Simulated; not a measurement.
# Cs2Ta2I6, PBE: a self-consistent calculation at fixed positions

Program: an electronic-structure code (development build), plane waves with its own PAW datasets. The cell is a crystal's, with a point defect. It was generated, and needn't be a real material.

## Input

Lengths are in Å, energies in eV and positions fractional. Keys for the starting density, mixing and convergence are left out.

```yaml
crystal:
  lattice:
    - [7.986825, 0.286644, 0.096073]
    - [-3.745171, 6.99426, -0.277426]
    - [0.081621, -0.225031, 6.826476]
  atoms:
    - { symbol: Cs, position: [0.309869, 0.650997, 0.759893] }
    - { symbol: Cs, position: [0.676054, 0.334974, 0.253324] }
    - { symbol: Ta, position: [0.150621, 0.829014, 0.263987] }
    - { symbol: I, position: [0.328369, 0.167172, 0.766978] }
    - { symbol: I, position: [0.174703, 0.332476, 0.265783] }
    - { symbol: I, position: [0.840276, 0.168739, 0.739547] }
    - { symbol: I, position: [0.663516, 0.835701, 0.256989] }
    - { symbol: I, position: [0.82539, 0.662464, 0.743589] }
    - { symbol: Ta, position: [0.998812, 0.996081, 0.991505] }
    - { symbol: I, position: [0.99493, 0.98185, 0.482205] }
kpoints:
  mp_grid: { grid: [3, 3, 3], shift: [0.5, 0.5, 0.5] }
magnetization:
  spin_polarized: false
scf:
  occupations: { method: fermi_dirac }
  lower_state_search: "off"
hamiltonian:
  pseudopotentials: { kind: paw }
  xc: pbe
basis:
  ecutwfc: 420
```

## Result

- Free energy: -76280.8105 eV per cell, -7628.0810 eV per atom (its zero depends on the PAW datasets)
- Energy extrapolated to zero smearing: -76280.6526 eV per cell
- Valence electrons: 146
- k-points at the start of the run: 14
- Spin: not polarised

Electrons near each atom are the smooth valence density's integral over a sphere (radii in Å: Cs 1.40, Ta 1.40, I 1.40). The spheres may overlap, only waves up to 11 Å⁻¹ are summed, and the values aren't ionic charges.

| Atom | Electrons |
|---|---|
| Cs 1 | 6.68 |
| Cs 2 | 6.68 |
| Ta 3 | 11.05 |
| I 4 | 15.14 |
| I 5 | 15.12 |
| I 6 | 15.20 |
| I 7 | 15.14 |
| I 8 | 15.16 |
| Ta 9 | 10.95 |
| I 10 | 15.36 |

Long-wave Fourier components of the smooth valence density, as its integral over the cell times exp(-iG·r), in electrons:

| h k l | d, Å | Re | Im |
|---|---|---|---|
| 1 0 0 | 7.176 | 34.4 | 3.70 |
| 0 1 0 | 7.112 | 31.4 | -2.21 |
| 0 0 1 | 6.814 | -6.58 | 2.92 |
| 1 -1 0 | 6.749 | 37.9 | 2.02 |
| 0 1 -1 | 5.092 | -14.7 | -1.91 |
| 1 0 -1 | 4.963 | 3.51 | -3.68 |
| 1 -1 1 | 4.932 | 12.6 | -4.17 |
| 1 0 1 | 4.920 | -15.8 | -0.18 |
| 0 1 1 | 4.765 | 7.85 | -1.97 |
| 1 -1 -1 | 4.669 | -19.8 | 1.75 |
| 1 1 0 | 4.210 | 1.47 | 2.57 |
| 2 -1 0 | 3.985 | 9.01 | -3.19 |
| 1 -2 0 | 3.952 | 8.61 | -1.89 |
| 1 1 -1 | 3.655 | -6.17 | -4.32 |

This state isn't known to be the ground state.
